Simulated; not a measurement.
# Pr3Ge4Li4, PBE: a self-consistent calculation at fixed positions

Program: an electronic-structure code (development build), plane waves with its own PAW datasets. The cell is a crystal's, with a point defect. It was generated, and needn't be a real material.

## Input

Lengths are in Å, energies in eV and positions fractional. Keys for the starting density, mixing and convergence are left out.

```yaml
crystal:
  lattice:
    - [-0.015118, 6.902243, 0.005296]
    - [4.486139, -0.009812, 0.014237]
    - [2.211894, 3.440513, -7.397944]
  atoms:
    - { symbol: Pr, position: [0.010613, 0.976705, 0.008643] }
    - { symbol: Pr, position: [0.376353, 0.863882, 0.263948] }
    - { symbol: Ge, position: [0.636216, 0.114272, 0.736021] }
    - { symbol: Ge, position: [0.682148, 0.48144, 0.99143] }
    - { symbol: Ge, position: [0.331574, 0.50414, 0.006624] }
    - { symbol: Ge, position: [0.234372, 0.226044, 0.567274] }
    - { symbol: Pr, position: [0.797016, 0.805378, 0.419707] }
    - { symbol: Li, position: [0.648578, 0.335398, 0.334902] }
    - { symbol: Li, position: [0.000709, 0.334937, 0.33636] }
    - { symbol: Li, position: [0.356976, 0.671842, 0.650053] }
    - { symbol: Li, position: [0.995889, 0.684757, 0.659065] }
kpoints:
  mp_grid: { grid: [3, 4, 3], shift: [0.0, 0.5, 0.5] }
magnetization:
  spin_polarized: false
scf:
  occupations: { method: fermi_dirac }
  lower_state_search: "off"
hamiltonian:
  pseudopotentials: { kind: paw }
  xc: pbe
basis:
  ecutwfc: 420
```

## Result

- Free energy: -38801.4846 eV per cell, -3527.4077 eV per atom (its zero depends on the PAW datasets)
- Energy extrapolated to zero smearing: -38800.8213 eV per cell
- Valence electrons: 107
- k-points at the start of the run: 18
- Spin: not polarised

Electrons near each atom are the smooth valence density's integral over a sphere (radii in Å: Pr 1.40, Ge 1.40, Li 1.40). The spheres may overlap, only waves up to 11 Å⁻¹ are summed, and the values aren't ionic charges.

| Atom | Electrons |
|---|---|
| Pr 1 | 10.44 |
| Pr 2 | 10.47 |
| Ge 3 | 12.58 |
| Ge 4 | 12.92 |
| Ge 5 | 12.94 |
| Ge 6 | 12.85 |
| Pr 7 | 10.70 |
| Li 8 | 3.04 |
| Li 9 | 3.06 |
| Li 10 | 2.91 |
| Li 11 | 2.86 |

Long-wave Fourier components of the smooth valence density, as its integral over the cell times exp(-iG·r), in electrons:

| h k l | d, Å | Re | Im |
|---|---|---|---|
| 0 0 1 | 7.408 | 7.55 | 1.21 |
| 1 0 0 | 6.260 | -10.4 | -0.54 |
| 1 0 1 | 6.253 | -8.96 | 0.09 |
| 0 1 0 | 4.301 | -0.28 | -4.48 |
| 0 1 1 | 4.286 | -1.98 | 5.84 |
| 1 0 -1 | 4.019 | -1.29 | 6.25 |
| 1 0 2 | 4.013 | -5.98 | -6.23 |
| 1 -1 0 | 3.769 | 12.2 | -0.55 |
| 1 1 1 | 3.754 | 15.3 | -3.28 |
| 0 0 2 | 3.704 | 18.3 | -3.39 |
| 2 0 1 | 3.451 | 23.9 | -4.61 |
| 1 -1 1 | 3.365 | 2.69 | -4.83 |
| 1 1 0 | 3.357 | 4.39 | 5.69 |
| 1 -1 -1 | 3.353 | 2.17 | 0.68 |

This state isn't known to be the ground state.
